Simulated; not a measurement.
# H2O4In2, a composed functional: a self-consistent calculation at fixed positions

Program: an electronic-structure code (development build), plane waves with its own PAW datasets. The cell is strained, with displaced atoms. It was generated, and needn't be a real material.

## Input

Lengths are in Å, energies in eV and positions fractional. Keys for the starting density, mixing and convergence are left out.

```yaml
crystal:
  lattice:
    - [5.301043, -0.086002, -0.036534]
    - [-0.074557, 4.463433, 0.00916]
    - [-0.022712, 0.006569, 3.251569]
  atoms:
    - { symbol: H, position: [0.532731, 0.202447, 0.002556] }
    - { symbol: H, position: [0.029939, 0.809639, 0.478197] }
    - { symbol: O, position: [0.637916, 0.013949, 0.016273] }
    - { symbol: O, position: [0.143349, 0.970077, 0.505474] }
    - { symbol: O, position: [0.345205, 0.458741, 0.015796] }
    - { symbol: O, position: [0.868289, 0.50955, 0.482692] }
    - { symbol: In, position: [0.007874, 0.260052, 0.010162] }
    - { symbol: In, position: [0.512693, 0.746439, 0.502178] }
kpoints:
  mp_grid: { grid: [4, 4, 6], shift: [0.0, 0.0, 0.5] }
magnetization:
  spin_polarized: false
scf:
  occupations: { method: fermi_dirac, width: 0.0292 }
  lower_state_search: "off"
hamiltonian:
  pseudopotentials: { kind: paw }
  xc: { exchange: r2scan, correlation: pbesol }
basis:
  ecutwfc: 500
```

## Result

- Free energy: -13555.4796 eV per cell, -1694.4350 eV per atom (its zero depends on the PAW datasets)
- Energy extrapolated to zero smearing: -13555.4796 eV per cell
- Valence electrons: 52
- k-points at the start of the run: 48
- Spin: not polarised

Electrons near each atom are the smooth valence density's integral over a sphere (radii in Å: H 0.66, O 0.95, In 1.40). The spheres may overlap, only waves up to 11 Å⁻¹ are summed, and the values aren't ionic charges.

| Atom | Electrons |
|---|---|
| H 1 | 0.95 |
| H 2 | 1.22 |
| O 3 | 5.94 |
| O 4 | 5.99 |
| O 5 | 5.79 |
| O 6 | 5.78 |
| In 7 | 11.80 |
| In 8 | 11.56 |

Long-wave Fourier components of the smooth valence density, as the integral over the cell of the density times exp(-iG·r), in electrons:

| h k l | d, Å | Re | Im |
|---|---|---|---|
| 1 0 0 | 5.298 | 0.55 | -0.33 |
| 0 1 0 | 4.462 | -0.46 | -0.55 |
| 1 -1 0 | 3.470 | -0.05 | 14.1 |
| 1 1 0 | 3.359 | -2.10 | -13.3 |
| 0 0 1 | 3.251 | -0.05 | -1.81 |
| 1 0 -1 | 2.788 | 1.90 | -0.54 |
| 1 0 1 | 2.754 | 2.66 | -1.11 |
| 2 0 0 | 2.649 | 10.7 | -2.20 |
| 0 1 1 | 2.632 | -0.76 | -16.1 |
| 0 1 -1 | 2.623 | 0.49 | -17.2 |
| 1 -1 -1 | 2.387 | -0.74 | 11.2 |
| 1 -1 1 | 2.358 | 0.34 | 11.7 |
| 1 1 -1 | 2.343 | -1.87 | 11.1 |
| 1 1 1 | 2.329 | -1.43 | 12.0 |

This state isn't known to be the ground state.
